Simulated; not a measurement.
# Cl4Zr4, r2SCAN: a self-consistent calculation at fixed positions

Program: an electronic-structure code (development build), plane waves with its own PAW datasets. The cell is strained, with displaced atoms. It was generated, and needn't be a real material.

## Input

Lengths are in Å, energies in eV and positions fractional. Keys for the starting density, mixing and convergence are left out.

```yaml
crystal:
  lattice:
    - [5.045923, 2.891098, -0.01211]
    - [-1.693068, 2.910313, 0.022381]
    - [1.637032, 1.005101, 8.684037]
  atoms:
    - { symbol: Cl, position: [0.135864, 0.52494, 0.112021] }
    - { symbol: Cl, position: [0.609192, 0.000275, 0.111546] }
    - { symbol: Cl, position: [0.401016, 0.006288, 0.879835] }
    - { symbol: Cl, position: [0.899841, 0.505582, 0.878786] }
    - { symbol: Zr, position: [0.376368, 0.45751, 0.39689] }
    - { symbol: Zr, position: [0.855915, 0.053309, 0.377214] }
    - { symbol: Zr, position: [0.126238, 0.993968, 0.613358] }
    - { symbol: Zr, position: [0.617361, 0.51709, 0.615954] }
kpoints:
  mp_grid: { grid: [3, 5, 2], shift: [0.5, 0.0, 0.0] }
magnetization:
  spin_polarized: false
scf:
  occupations: { method: fermi_dirac }
  lower_state_search: "off"
hamiltonian:
  pseudopotentials: { kind: paw }
  xc: r2scan
basis:
  ecutwfc: 500
```

## Result

- Free energy: -21118.8374 eV per cell, -2639.8547 eV per atom (its zero depends on the PAW datasets)
- Energy extrapolated to zero smearing: -21118.8142 eV per cell
- Valence electrons: 76
- k-points at the start of the run: 16
- Spin: not polarised

Electrons near each atom are the smooth valence density's integral over a sphere (radii in Å: Cl 1.28, Zr 1.40). The spheres may overlap, only waves up to 11 Å⁻¹ are summed, and the values aren't ionic charges.

| Atom | Electrons |
|---|---|
| Cl 1 | 6.16 |
| Cl 2 | 6.16 |
| Cl 3 | 6.18 |
| Cl 4 | 6.16 |
| Zr 5 | 10.16 |
| Zr 6 | 9.99 |
| Zr 7 | 10.06 |
| Zr 8 | 10.08 |

Long-wave Fourier components of the smooth valence density, as the integral over the cell of the density times exp(-iG·r), in electrons:

| h k l | d, Å | Re | Im |
|---|---|---|---|
| 0 0 1 | 8.687 | -13.4 | 0.73 |
| 1 0 0 | 5.681 | -1.99 | -0.24 |
| 1 0 1 | 5.302 | 1.67 | -0.08 |
| 1 0 -1 | 4.348 | 0.05 | -0.27 |
| 0 0 2 | 4.344 | 7.40 | -0.11 |
| 1 0 2 | 3.873 | -3.06 | -1.25 |
| 0 1 0 | 3.367 | -0.08 | -2.40 |
| 0 1 1 | 3.153 | -2.04 | 1.98 |
| 1 0 -2 | 3.142 | 0.29 | -1.49 |
| 0 1 -1 | 3.125 | 3.13 | 3.09 |
| 1 -1 0 | 2.908 | 4.78 | 0.74 |
| 0 0 3 | 2.896 | 3.44 | -0.76 |
| 2 0 1 | 2.888 | 8.23 | 2.10 |
| 1 1 0 | 2.885 | 5.56 | 1.10 |

This state isn't known to be the ground state.
